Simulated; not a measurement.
# LaIn3Zr, a composed functional: a self-consistent calculation at fixed positions

Program: an electronic-structure code (development build), plane waves with its own PAW datasets. The cell is a known structure type with other elements put in, at an estimated volume, with no exact symmetry. It was generated, and needn't be a real material.

## Input

Lengths are in Å, energies in eV and positions fractional. Keys for the starting density, mixing and convergence are left out.

```yaml
crystal:
  lattice:
    - [-0.10884426, 4.7000881, 0.05251261]
    - [4.72665754, -0.10884426, 0.04575313]
    - [2.2472988, 2.2249123, -6.43050809]
  atoms:
    - { symbol: La, position: [0.961111, 0.014196, 0.027231] }
    - { symbol: In, position: [0.6385, 0.606654, 0.778277] }
    - { symbol: In, position: [0.416823, 0.407616, 0.190493] }
    - { symbol: In, position: [0.750013, 0.250443, 0.514442] }
    - { symbol: Zr, position: [0.216007, 0.781212, 0.491818] }
kpoints:
  mp_grid: { grid: [2, 2, 2], shift: [0, 0, 0] }
magnetization:
  spin_polarized: false
scf:
  occupations: { method: fermi_dirac }
hamiltonian:
  pseudopotentials: { kind: paw }
  xc:
    exchange: pbe
    correlation: pbe
    exx: [{ coeff: 0.192, omega: 0.627 }, { coeff: 0.074 }]
basis:
  ecutwfc: 420
```

## Result

The hybrid ran on the mesh above. Its free energy and density were then corrected to a 4×4×3 mesh, by adding the change that a PBE run showed between the two meshes.

- Free energy: -27241.4978 eV per cell, -5448.2996 eV per atom (its zero depends on the PAW datasets)
- Valence electrons: 62
- k-points at the start of the run: 8
- Spin: not polarised

Electrons near each atom are the smooth valence density's integral over a sphere (radii in Å: La 1.40, In 1.40, Zr 1.40). The spheres may overlap, only waves up to 11 Å⁻¹ are summed, and the values aren't ionic charges.

| Atom | Electrons |
|---|---|
| La 1 | 8.07 |
| In 2 | 11.65 |
| In 3 | 11.61 |
| In 4 | 11.46 |
| Zr 5 | 9.85 |

Long-wave Fourier components of the smooth valence density, as its integral over the cell times exp(-iG·r), in electrons:

| h k l | d, Å | Re | Im |
|---|---|---|---|
| 0 0 1 | 6.478 | -6.81 | -0.35 |
| 0 1 0 | 4.465 | -7.95 | -1.52 |
| 1 0 0 | 4.447 | -6.85 | 5.88 |
| 0 1 1 | 4.408 | -9.50 | -0.96 |
| 1 0 1 | 4.383 | -12.9 | -0.04 |
| 1 -1 0 | 3.410 | 6.60 | -3.32 |
| 1 1 1 | 3.255 | 6.10 | -1.73 |
| 0 0 2 | 3.239 | 4.77 | -5.00 |
| 0 1 -1 | 3.219 | 7.56 | 1.63 |
| 1 0 -1 | 3.215 | 9.97 | -1.94 |
| 0 1 2 | 3.155 | 8.95 | -2.64 |
| 1 0 2 | 3.143 | 12.5 | 1.76 |
| 1 -1 -1 | 3.020 | 19.5 | 3.99 |
| 1 -1 1 | 3.015 | 21.8 | 2.45 |

This state isn't known to be the ground state.
